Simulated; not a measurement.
# TlSc2Cl6Bi, PBE: a self-consistent calculation at fixed positions

Program: an electronic-structure code (development build), plane waves with its own PAW datasets. The cell is a known structure type with other elements put in, at an estimated volume. It was generated, and needn't be a real material.

## Input

Lengths are in Å, energies in eV and positions fractional. Keys for the starting density, mixing and convergence are left out.

```yaml
crystal:
  lattice:
    - [0.0, 5.261401, 5.261401]
    - [5.261401, 0.0, 5.261401]
    - [5.261401, 5.261401, 0.0]
  atoms:
    - { symbol: Tl, position: [0.5, 0.5, 0.5] }
    - { symbol: Sc, position: [0.25, 0.25, 0.25] }
    - { symbol: Sc, position: [0.75, 0.75, 0.75] }
    - { symbol: Cl, position: [0.77, 0.23, 0.23] }
    - { symbol: Cl, position: [0.23, 0.77, 0.23] }
    - { symbol: Cl, position: [0.23, 0.77, 0.77] }
    - { symbol: Cl, position: [0.77, 0.23, 0.77] }
    - { symbol: Cl, position: [0.23, 0.23, 0.77] }
    - { symbol: Cl, position: [0.77, 0.77, 0.23] }
    - { symbol: Bi, position: [0.0, 0.0, 0.0] }
kpoints:
  mp_grid: { grid: [3, 3, 3], shift: [0.0, 0.0, 0.0] }
magnetization:
  spin_polarized: false
scf:
  occupations: { method: fermi_dirac }
  lower_state_search: "off"
hamiltonian:
  pseudopotentials: { kind: paw }
  xc: pbe
basis:
  ecutwfc: 420
```

## Result

- Free energy: -34589.9855 eV per cell, -3458.9986 eV per atom (its zero depends on the PAW datasets)
- Energy extrapolated to zero smearing: -34589.6493 eV per cell
- Valence electrons: 92
- k-points at the start of the run: 4
- Spin: not polarised

Electrons near each atom are the smooth valence density's integral over a sphere (radii in Å: Tl 1.40, Sc 1.40, Cl 1.28, Bi 1.40). The spheres may overlap, only waves up to 11 Å⁻¹ are summed, and the values aren't ionic charges.

| Atom | Electrons |
|---|---|
| Tl 1 | 11.28 |
| Sc 2 | 9.20 |
| Sc 3 | 9.20 |
| Cl 4 | 6.29 |
| Cl 5 | 6.29 |
| Cl 6 | 6.29 |
| Cl 7 | 6.29 |
| Cl 8 | 6.29 |
| Cl 9 | 6.29 |
| Bi 10 | 13.17 |

Long-wave Fourier components of the smooth valence density, as its integral over the cell times exp(-iG·r), in electrons:

| h k l | d, Å | Re | Im |
|---|---|---|---|
| 0 0 1 | 6.075 | 5.98 | 0.00 |
| 0 1 0 | 6.075 | 5.98 | 0.00 |
| 1 0 0 | 6.075 | 5.98 | 0.00 |
| 1 1 1 | 6.075 | 5.98 | 0.00 |
| 0 1 1 | 5.261 | 16.3 | 0.00 |
| 1 0 1 | 5.261 | 16.3 | 0.00 |
| 1 1 0 | 5.261 | 16.3 | 0.00 |
| 0 1 -1 | 3.720 | 24.0 | 0.00 |
| 1 0 -1 | 3.720 | 24.0 | 0.00 |
| 1 1 2 | 3.720 | 24.0 | 0.00 |
| 1 2 1 | 3.720 | 24.0 | 0.00 |
| 1 -1 0 | 3.720 | 24.0 | 0.00 |
| 2 1 1 | 3.720 | 24.0 | 0.00 |
| 0 1 2 | 3.173 | 0.04 | 0.00 |

This state isn't known to be the ground state.
